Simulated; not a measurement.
# LuCl5, PBE: a self-consistent calculation at fixed positions

Program: an electronic-structure code (development build), plane waves with its own PAW datasets. The cell is a known structure type with other elements put in, at an estimated volume. It was generated, and needn't be a real material.

## Input

Lengths are in Å, energies in eV and positions fractional. Keys for the starting density, mixing and convergence are left out.

```yaml
crystal:
  lattice:
    - [0.0, 4.142193, 4.142193]
    - [4.142193, 0.0, 4.142193]
    - [4.142193, 4.142193, 0.0]
  atoms:
    - { symbol: Lu, position: [0.0, 0.0, 0.0] }
    - { symbol: Cl, position: [0.625, 0.625, 0.625] }
    - { symbol: Cl, position: [0.125, 0.625, 0.625] }
    - { symbol: Cl, position: [0.625, 0.625, 0.125] }
    - { symbol: Cl, position: [0.625, 0.125, 0.625] }
    - { symbol: Cl, position: [0.25, 0.25, 0.25] }
kpoints:
  mp_grid: { grid: [4, 4, 4], shift: [0.0, 0.0, 0.0] }
magnetization:
  spin_polarized: false
scf:
  occupations: { method: fermi_dirac, width: 0.0298 }
  lower_state_search: "off"
hamiltonian:
  pseudopotentials: { kind: paw }
  xc: pbe
basis:
  ecutwfc: 420
```

## Result

- Free energy: -20131.9295 eV per cell, -3355.3216 eV per atom (its zero depends on the PAW datasets)
- Energy extrapolated to zero smearing: -20131.9158 eV per cell
- Valence electrons: 60
- k-points at the start of the run: 8
- Spin: not polarised

Electrons near each atom are the smooth valence density's integral over a sphere (radii in Å: Lu 1.40, Cl 1.28). The spheres may overlap, only waves up to 11 Å⁻¹ are summed, and the values aren't ionic charges.

| Atom | Electrons |
|---|---|
| Lu 1 | 22.24 |
| Cl 2 | 6.05 |
| Cl 3 | 6.05 |
| Cl 4 | 6.05 |
| Cl 5 | 6.05 |
| Cl 6 | 6.11 |

Long-wave Fourier components of the smooth valence density, as its integral over the cell times exp(-iG·r), in electrons:

| h k l | d, Å | Re | Im |
|---|---|---|---|
| 0 0 1 | 4.783 | 13.0 | 2.09 |
| 0 1 0 | 4.783 | 13.0 | 2.09 |
| 1 0 0 | 4.783 | 13.0 | 2.09 |
| 1 1 1 | 4.783 | 13.0 | -2.09 |
| 0 1 1 | 4.142 | 14.5 | 0.00 |
| 1 0 1 | 4.142 | 14.5 | 0.00 |
| 1 1 0 | 4.142 | 14.5 | 0.00 |
| 0 1 -1 | 2.929 | 20.1 | 0.00 |
| 1 0 -1 | 2.929 | 20.1 | 0.00 |
| 1 1 2 | 2.929 | 20.1 | 0.00 |
| 1 2 1 | 2.929 | 20.1 | 0.00 |
| 1 -1 0 | 2.929 | 20.1 | 0.00 |
| 2 1 1 | 2.929 | 20.1 | 0.00 |
| 0 1 2 | 2.498 | 18.8 | 6.15 |

This state isn't known to be the ground state.
